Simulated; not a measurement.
# Ba3Zr2S7, BLYP: a self-consistent calculation at fixed positions

Program: an electronic-structure code (development build), plane waves with its own PAW datasets. The cell is disordered. It was generated, and needn't be a real material.

## Input

Lengths are in Å, energies in eV and positions fractional. Keys for the starting density, mixing and convergence are left out.

```yaml
crystal:
  lattice:
    - [7.207196, -0.192584, 0.755639]
    - [-0.133548, 7.088533, -0.780109]
    - [0.077652, -0.087713, 7.130207]
  atoms:
    - { symbol: Ba, position: [0.961585, 0.252361, 0.23656] }
    - { symbol: Ba, position: [0.482427, 0.342837, 0.11921] }
    - { symbol: Ba, position: [0.222085, 0.441149, 0.681482] }
    - { symbol: Zr, position: [0.243448, 0.928376, 0.895017] }
    - { symbol: Zr, position: [0.736093, 0.039488, 0.736891] }
    - { symbol: S, position: [0.666103, 0.463671, 0.553211] }
    - { symbol: S, position: [0.607521, 0.986605, 0.353528] }
    - { symbol: S, position: [0.049556, 0.809182, 0.55392] }
    - { symbol: S, position: [0.364291, 0.762465, 0.219424] }
    - { symbol: S, position: [0.803951, 0.703896, 0.337328] }
    - { symbol: S, position: [0.270706, 0.053438, 0.416765] }
    - { symbol: S, position: [0.572185, 0.676005, 0.85361] }
kpoints:
  mp_grid: { grid: [3, 3, 3], shift: [0.5, 0.5, 0.5] }
magnetization:
  spin_polarized: false
scf:
  occupations: { method: fermi_dirac, width: 0.1063 }
  lower_state_search: "off"
hamiltonian:
  pseudopotentials: { kind: paw }
  xc: blyp
basis:
  ecutwfc: 420
```

## Result

- Free energy: -32645.6120 eV per cell, -2720.4677 eV per atom (its zero depends on the PAW datasets)
- Energy extrapolated to zero smearing: -32645.3607 eV per cell
- Valence electrons: 96
- k-points at the start of the run: 14
- Spin: not polarised

Electrons near each atom are the smooth valence density's integral over a sphere (radii in Å: Ba 1.40, Zr 1.40, S 1.32). The spheres may overlap, only waves up to 11 Å⁻¹ are summed, and the values aren't ionic charges.

| Atom | Electrons |
|---|---|
| Ba 1 | 7.39 |
| Ba 2 | 7.40 |
| Ba 3 | 7.36 |
| Zr 4 | 9.77 |
| Zr 5 | 9.68 |
| S 6 | 5.15 |
| S 7 | 5.19 |
| S 8 | 5.20 |
| S 9 | 5.18 |
| S 10 | 5.12 |
| S 11 | 5.26 |
| S 12 | 5.15 |

Long-wave Fourier components of the smooth valence density, as its integral over the cell times exp(-iG·r), in electrons:

| h k l | d, Å | Re | Im |
|---|---|---|---|
| 1 0 0 | 7.194 | -8.20 | -2.49 |
| 0 1 0 | 7.073 | 10.9 | 1.86 |
| 0 0 1 | 7.035 | -5.57 | 1.74 |
| 1 0 1 | 5.330 | -6.13 | -6.82 |
| 0 1 -1 | 5.306 | 6.29 | -4.44 |
| 1 -1 0 | 5.156 | 0.26 | 0.28 |
| 1 1 0 | 4.939 | 5.54 | -2.95 |
| 1 0 -1 | 4.775 | -8.34 | -7.95 |
| 0 1 1 | 4.721 | -3.10 | 2.13 |
| 1 -1 1 | 4.526 | -5.38 | 1.76 |
| 1 1 -1 | 4.054 | 15.8 | -10.4 |
| 1 1 1 | 4.031 | -2.07 | -2.63 |
| 1 -1 -1 | 3.869 | 2.97 | 0.42 |
| 2 0 0 | 3.597 | -12.1 | -4.78 |

This state isn't known to be the ground state.
